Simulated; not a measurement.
# Ca2Na2C3O9, a composed functional: a self-consistent calculation at fixed positions

Program: an electronic-structure code (development build), plane waves with its own PAW datasets. The cell is a slab in vacuum. It was generated, and needn't be a real material.

## Input

Lengths are in Å, energies in eV and positions fractional. Keys for the starting density, mixing and convergence are left out.

```yaml
crystal:
  lattice:
    - [10.998746, 0.0, 0.0]
    - [-0.061413, -4.894498, 0.0]
    - [0.0, 0.0, 14.02575]
  atoms:
    - { symbol: Ca, position: [0.487272, 0.47934, 0.154088] }
    - { symbol: Ca, position: [0.915737, 0.486438, 0.151499] }
    - { symbol: Na, position: [0.701971, 0.970078, 0.115774] }
    - { symbol: Na, position: [0.208168, 0.456871, 0.202129] }
    - { symbol: C, position: [0.417047, 0.961607, 0.242992] }
    - { symbol: C, position: [0.008129, 0.974432, 0.245682] }
    - { symbol: O, position: [0.507837, 0.978788, 0.183715] }
    - { symbol: O, position: [0.915586, 0.985318, 0.187756] }
    - { symbol: O, position: [0.848353, 0.740333, 0.00562] }
    - { symbol: O, position: [0.534404, 0.22607, 0.007958] }
    - { symbol: O, position: [0.857852, 0.207375, 0.017378] }
    - { symbol: O, position: [0.525114, 0.77653, 0.013883] }
    - { symbol: C, position: [0.188824, 0.512388, 0.017978] }
    - { symbol: O, position: [0.707981, 0.484675, 0.171626] }
    - { symbol: O, position: [0.096712, 0.504528, 0.052805] }
    - { symbol: O, position: [0.309151, 0.484491, 0.058075] }
kpoints:
  mp_grid: { grid: [2, 4, 1], shift: [0.5, 0.5, 0.0] }
magnetization:
  spin_polarized: false
scf:
  occupations: { method: fermi_dirac }
  lower_state_search: "off"
hamiltonian:
  pseudopotentials: { kind: paw }
  xc:
    exchange: { pbe: { weight: 1.0, kappa: 0.536, mu: 0.1433 } }
    correlation: lda
basis:
  ecutwfc: 420
```

## Result

- Free energy: -12455.7283 eV per cell, -778.4830 eV per atom (its zero depends on the PAW datasets)
- Energy extrapolated to zero smearing: -12455.4403 eV per cell
- Valence electrons: 104
- k-points at the start of the run: 4
- Spin: not polarised

Electrons near each atom are the smooth valence density's integral over a sphere (radii in Å: Ca 1.40, Na 1.40, C 1.06, O 0.95). The spheres may overlap, only waves up to 11 Å⁻¹ are summed, and the values aren't ionic charges.

| Atom | Electrons |
|---|---|
| Ca 1 | 8.48 |
| Ca 2 | 8.52 |
| Na 3 | 8.31 |
| Na 4 | 8.26 |
| C 5 | 4.02 |
| C 6 | 3.99 |
| O 7 | 5.78 |
| O 8 | 5.77 |
| O 9 | 5.19 |
| O 10 | 5.18 |
| O 11 | 5.22 |
| O 12 | 5.19 |
| C 13 | 5.21 |
| O 14 | 5.45 |
| O 15 | 6.11 |
| O 16 | 5.65 |

Long-wave Fourier components of the smooth valence density, as its integral over the cell times exp(-iG·r), in electrons:

| h k l | d, Å | Re | Im |
|---|---|---|---|
| 0 0 1 | 14.026 | 66.8 | -59.5 |
| 1 0 0 | 10.998 | -3.96 | 10.4 |
| 1 0 1 | 8.655 | 0.46 | 11.3 |
| 1 0 -1 | 8.655 | -7.79 | 8.27 |
| 0 0 2 | 7.013 | 5.19 | -53.6 |
| 1 0 2 | 5.913 | 6.94 | 7.27 |
| 1 0 -2 | 5.913 | -10.3 | 1.33 |
| 2 0 0 | 5.499 | 9.17 | 6.71 |
| 2 0 1 | 5.120 | 7.16 | -2.08 |
| 2 0 -1 | 5.120 | 0.22 | 9.43 |
| 0 1 0 | 4.894 | -14.5 | -0.26 |
| 0 0 3 | 4.675 | -11.9 | -9.62 |
| 0 1 1 | 4.621 | -14.1 | 6.75 |
| 0 1 -1 | 4.621 | -12.7 | -7.03 |

This state isn't known to be the ground state.
